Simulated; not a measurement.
# Mo2O8Cl2Fe2Cr, a composed functional: a self-consistent calculation at fixed positions

Program: an electronic-structure code (development build), plane waves with its own PAW datasets. The cell is a crystal's, with a point defect. It was generated, and needn't be a real material.

## Input

Lengths are in Å, energies in eV and positions fractional. Keys for the starting density, mixing and convergence are left out.

```yaml
crystal:
  lattice:
    - [6.85851, -0.047205, 0.088331]
    - [-0.047205, 6.880677, 0.143751]
    - [0.067239, 0.109426, 5.03681]
  atoms:
    - { symbol: Mo, position: [0.753486, 0.252056, 0.002805] }
    - { symbol: Mo, position: [0.253052, 0.748046, 0.997333] }
    - { symbol: O, position: [0.251789, 0.959263, 0.21153] }
    - { symbol: O, position: [0.534255, 0.242284, 0.203298] }
    - { symbol: O, position: [0.250579, 0.535992, 0.203041] }
    - { symbol: O, position: [0.959779, 0.25604, 0.215633] }
    - { symbol: O, position: [0.754539, 0.038286, 0.79634] }
    - { symbol: O, position: [0.039072, 0.750354, 0.792768] }
    - { symbol: O, position: [0.74868, 0.458068, 0.788] }
    - { symbol: O, position: [0.460846, 0.750329, 0.796345] }
    - { symbol: Cl, position: [0.252944, 0.249645, 0.707208] }
    - { symbol: Cl, position: [0.743694, 0.752297, 0.293364] }
    - { symbol: Fe, position: [0.249398, 0.249862, 0.271825] }
    - { symbol: Fe, position: [0.746994, 0.753012, 0.725965] }
    - { symbol: Cr, position: [0.469742, 0.953866, 0.474516] }
kpoints:
  mp_grid: { grid: [3, 3, 4], shift: [0.5, 0.5, 0.5] }
magnetization:
  spin_polarized: false
scf:
  occupations: { method: methfessel_paxton, width: 0.259 }
  lower_state_search: "off"
hamiltonian:
  pseudopotentials: { kind: paw }
  xc: { exchange: r2scan, correlation: pbesol }
basis:
  ecutwfc: 500
```

## Result

- Free energy: -29047.4906 eV per cell, -1936.4994 eV per atom (its zero depends on the PAW datasets)
- Energy extrapolated to zero smearing: -29047.5068 eV per cell
- Valence electrons: 136
- k-points at the start of the run: 18
- Spin: not polarised

Electrons near each atom are the smooth valence density's integral over a sphere (radii in Å: Mo 1.40, O 0.95, Cl 1.28, Fe 1.40, Cr 1.40). The spheres may overlap, only waves up to 11 Å⁻¹ are summed, and the values aren't ionic charges.

| Atom | Electrons |
|---|---|
| Mo 1 | 14.05 |
| Mo 2 | 14.20 |
| O 3 | 5.79 |
| O 4 | 5.80 |
| O 5 | 5.78 |
| O 6 | 5.74 |
| O 7 | 5.73 |
| O 8 | 5.71 |
| O 9 | 5.78 |
| O 10 | 5.89 |
| Cl 11 | 6.29 |
| Cl 12 | 6.32 |
| Fe 13 | 15.88 |
| Fe 14 | 15.84 |
| Cr 15 | 13.07 |

Long-wave Fourier components of the smooth valence density, as its integral over the cell times exp(-iG·r), in electrons:

| h k l | d, Å | Re | Im |
|---|---|---|---|
| 0 1 0 | 6.875 | 12.2 | 3.41 |
| 1 0 0 | 6.856 | -12.9 | -2.49 |
| 0 0 1 | 5.032 | 14.2 | -1.94 |
| 1 -1 0 | 4.891 | -5.17 | 2.40 |
| 1 1 0 | 4.820 | -17.1 | -5.79 |
| 0 1 1 | 4.146 | -41.9 | -4.64 |
| 1 0 1 | 4.109 | -21.3 | 3.40 |
| 1 0 -1 | 4.006 | 41.5 | -0.02 |
| 0 1 -1 | 3.980 | 20.6 | -1.42 |
| 1 1 1 | 3.569 | 33.5 | 7.40 |
| 1 -1 -1 | 3.527 | -15.9 | -2.57 |
| 1 -1 1 | 3.487 | -15.3 | 1.49 |
| 0 2 0 | 3.438 | -43.0 | 6.50 |
| 2 0 0 | 3.428 | -41.8 | 4.34 |

This state isn't known to be the ground state.
